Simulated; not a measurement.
# CoOsF6, PBEsol: a self-consistent calculation at fixed positions

Program: an electronic-structure code (development build), plane waves with its own PAW datasets. The cell is a known structure type with other elements put in, then strained and with its atoms displaced. It was generated, and needn't be a real material.

## Input

Lengths are in Å, energies in eV and positions fractional. Keys for the starting density, mixing and convergence are left out.

```yaml
crystal:
  lattice:
    - [-0.082768, 3.948687, 3.947233]
    - [3.856629, -0.064325, 3.92879]
    - [3.816673, 3.890288, -0.024369]
  atoms:
    - { symbol: Co, position: [0.000533, 0.00846, 0.993643] }
    - { symbol: Os, position: [0.502846, 0.510129, 0.494857] }
    - { symbol: F, position: [0.718072, 0.249919, 0.272448] }
    - { symbol: F, position: [0.249951, 0.763281, 0.258164] }
    - { symbol: F, position: [0.250279, 0.731602, 0.767911] }
    - { symbol: F, position: [0.7617, 0.225642, 0.767083] }
    - { symbol: F, position: [0.241271, 0.239499, 0.752075] }
    - { symbol: F, position: [0.725064, 0.751024, 0.251426] }
kpoints:
  mp_grid: { grid: [4, 4, 4], shift: [0.0, 0.5, 0.5] }
magnetization:
  spin_polarized: false
scf:
  occupations: { method: fermi_dirac }
  lower_state_search: "off"
hamiltonian:
  pseudopotentials: { kind: paw }
  xc: pbesol
basis:
  ecutwfc: 420
```

## Result

- Free energy: -21140.7318 eV per cell, -2642.5915 eV per atom (its zero depends on the PAW datasets)
- Energy extrapolated to zero smearing: -21140.5194 eV per cell
- Valence electrons: 75
- k-points at the start of the run: 32
- Spin: not polarised

Electrons near each atom are the smooth valence density's integral over a sphere (radii in Å: Co 1.39, Os 1.40, F 0.96). The spheres may overlap, only waves up to 11 Å⁻¹ are summed, and the values aren't ionic charges.

| Atom | Electrons |
|---|---|
| Co 1 | 17.02 |
| Os 2 | 15.39 |
| F 3 | 6.75 |
| F 4 | 6.72 |
| F 5 | 6.74 |
| F 6 | 6.71 |
| F 7 | 6.70 |
| F 8 | 6.77 |

Long-wave Fourier components of the smooth valence density, as its integral over the cell times exp(-iG·r), in electrons:

| h k l | d, Å | Re | Im |
|---|---|---|---|
| 1 0 0 | 4.595 | 1.07 | -0.09 |
| 0 1 0 | 4.566 | 3.76 | -0.05 |
| 0 0 1 | 4.504 | 2.75 | 0.27 |
| 1 1 1 | 4.467 | 2.08 | 0.35 |
| 1 0 1 | 3.950 | 36.8 | 2.89 |
| 1 1 0 | 3.950 | 36.8 | -1.44 |
| 0 1 1 | 3.876 | 36.7 | 0.00 |
| 1 -1 0 | 2.811 | 10.1 | 2.10 |
| 0 1 -1 | 2.796 | 9.72 | -1.65 |
| 2 1 1 | 2.791 | 9.95 | -0.63 |
| 1 0 -1 | 2.782 | 10.2 | -4.06 |
| 1 2 1 | 2.752 | 9.61 | -4.76 |
| 1 1 2 | 2.724 | 9.69 | 3.96 |
| 2 0 1 | 2.400 | 0.46 | 0.21 |

This state isn't known to be the ground state.
